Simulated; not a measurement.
# Rb2F6Ge, PBE: a self-consistent calculation at fixed positions

Program: an electronic-structure code (development build), plane waves with its own PAW datasets. The cell is a known structure type with other elements put in, at an estimated volume, with no exact symmetry. It was generated, and needn't be a real material.

## Input

Lengths are in Å, energies in eV and positions fractional. Keys for the starting density, mixing and convergence are left out.

```yaml
crystal:
  lattice:
    - [5.70118007, -0.0868021, -0.09066981]
    - [-2.9257626, 5.07263188, -0.0041837]
    - [-0.07462281, -0.04705942, 4.71415129]
  atoms:
    - { symbol: Rb, position: [0.319397, 0.670115, 0.675538] }
    - { symbol: Rb, position: [0.634827, 0.305012, 0.259497] }
    - { symbol: F, position: [0.143569, 0.853217, 0.208957] }
    - { symbol: F, position: [0.139825, 0.2947, 0.204521] }
    - { symbol: F, position: [0.707832, 0.879501, 0.217342] }
    - { symbol: F, position: [0.842905, 0.145931, 0.770803] }
    - { symbol: F, position: [0.272172, 0.128875, 0.794551] }
    - { symbol: F, position: [0.859791, 0.703326, 0.781769] }
    - { symbol: Ge, position: [0.9772, 0.970617, 0.030729] }
kpoints:
  mp_grid: { grid: [4, 4, 4], shift: [0.0, 0.0, 0.5] }
magnetization:
  spin_polarized: false
scf:
  occupations: { method: fermi_dirac }
hamiltonian:
  pseudopotentials: { kind: paw }
  xc: pbe
basis:
  ecutwfc: 420
```

## Result

- Free energy: -15686.2733 eV per cell, -1742.9193 eV per atom (its zero depends on the PAW datasets)
- Energy extrapolated to zero smearing: -15686.2733 eV per cell
- Valence electrons: 74
- k-points at the start of the run: 32
- Spin: not polarised

Electrons near each atom are the smooth valence density's integral over a sphere (radii in Å: Rb 1.40, F 0.96, Ge 1.40). The spheres may overlap, only waves up to 11 Å⁻¹ are summed, and the values aren't ionic charges.

| Atom | Electrons |
|---|---|
| Rb 1 | 7.47 |
| Rb 2 | 7.50 |
| F 3 | 6.87 |
| F 4 | 6.76 |
| F 5 | 6.86 |
| F 6 | 6.71 |
| F 7 | 6.75 |
| F 8 | 6.77 |
| Ge 9 | 16.21 |

Long-wave Fourier components of the smooth valence density, as its integral over the cell times exp(-iG·r), in electrons:

| h k l | d, Å | Re | Im |
|---|---|---|---|
| 0 1 0 | 5.027 | 19.5 | 1.28 |
| 1 -1 0 | 5.023 | 15.2 | -0.45 |
| 1 0 0 | 4.893 | 17.7 | 0.78 |
| 0 0 1 | 4.712 | 16.6 | -2.48 |
| 0 1 -1 | 3.473 | 15.4 | 2.42 |
| 1 -1 -1 | 3.468 | 13.9 | -0.66 |
| 1 0 -1 | 3.459 | 12.5 | 1.88 |
| 1 -1 1 | 3.406 | 13.8 | -4.32 |
| 0 1 1 | 3.403 | 11.5 | -2.63 |
| 1 0 1 | 3.332 | 14.0 | 1.69 |
| 1 -2 0 | 2.928 | 7.09 | -1.23 |
| 1 1 0 | 2.851 | 8.14 | 4.73 |
| 2 -1 0 | 2.849 | 7.46 | 0.16 |
| 0 2 0 | 2.513 | -7.06 | 2.34 |

This state isn't known to be the ground state.
